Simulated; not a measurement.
# KHoS2, a composed functional: a self-consistent calculation at fixed positions

Program: an electronic-structure code (development build), plane waves with its own PAW datasets. The cell is a slab in vacuum. It was generated, and needn't be a real material.

## Input

Lengths are in Å, energies in eV and positions fractional. Keys for the starting density, mixing and convergence are left out.

```yaml
crystal:
  lattice:
    - [7.761213, 0.0, 0.0]
    - [-1.13405, 3.808685, 0.0]
    - [0.0, 0.0, 19.31984177]
  atoms:
    - { symbol: K, position: [0.06171, 0.698174, 0.52742672] }
    - { symbol: Ho, position: [0.491349, 0.426413, 0.4399622], spin: 4.0 }
    - { symbol: S, position: [0.755957, 0.038717, 0.48719394] }
    - { symbol: S, position: [0.381797, 0.364602, 0.56003781] }
kpoints:
  mp_grid: { grid: [3, 5, 1], shift: [0.5, 0.0, 0.0] }
magnetization:
  spin_polarized: true
scf:
  occupations: { method: fermi_dirac }
hamiltonian:
  pseudopotentials: { kind: paw }
  xc: { exchange: r2scan, correlation: pbe }
efield:
  axis: 3
  dipole_correction: true
basis:
  ecutwfc: 500
```

## Result

- Free energy: -14687.3477 eV per cell, -3671.8369 eV per atom (its zero depends on the PAW datasets)
- Energy extrapolated to zero smearing: -14687.3044 eV per cell
- Valence electrons: 42
- k-points at the start of the run: 8
- Spin: collinear
- Total spin moment of the cell: about 4.0 μB

Electrons near each atom are the smooth valence density's integral over a sphere (radii in Å: K 1.40, Ho 1.40, S 1.32). The spheres may overlap, only waves up to 11 Å⁻¹ are summed, and the values aren't ionic charges. The spin moments are the program's own, from other spheres that don't overlap.

| Atom | Electrons | Spin moment, μB |
|---|---|---|
| K 1 | 7.84 | 0.00 |
| Ho 2 | 18.75 | 3.88 |
| S 3 | 5.18 | -0.05 |
| S 4 | 5.24 | -0.07 |

Long-wave Fourier components of the smooth valence density, as the integral over the cell of the density times exp(-iG·r), in electrons:

| h k l | d, Å | Re | Im |
|---|---|---|---|
| 0 0 1 | 19.320 | -39.3 | -4.27 |
| 0 0 2 | 9.660 | 32.0 | 7.62 |
| 1 0 0 | 7.439 | -15.5 | -2.07 |
| 1 0 1 | 6.942 | 15.8 | 8.17 |
| 1 0 -1 | 6.942 | 11.8 | -4.73 |
| 0 0 3 | 6.440 | -22.0 | -9.46 |
| 1 0 2 | 5.894 | -12.9 | -12.6 |
| 1 0 -2 | 5.894 | -5.66 | 11.0 |
| 1 0 3 | 4.869 | 7.63 | 15.0 |
| 1 0 -3 | 4.869 | -1.47 | -15.6 |
| 0 0 4 | 4.830 | 11.2 | 9.57 |
| 1 0 4 | 4.051 | -1.42 | -15.1 |
| 1 0 -4 | 4.051 | 8.07 | 17.9 |
| 1 -1 0 | 3.867 | 13.2 | -7.36 |

This state isn't known to be the ground state. An open f shell has many self-consistent states, and a run often ends in a higher one.
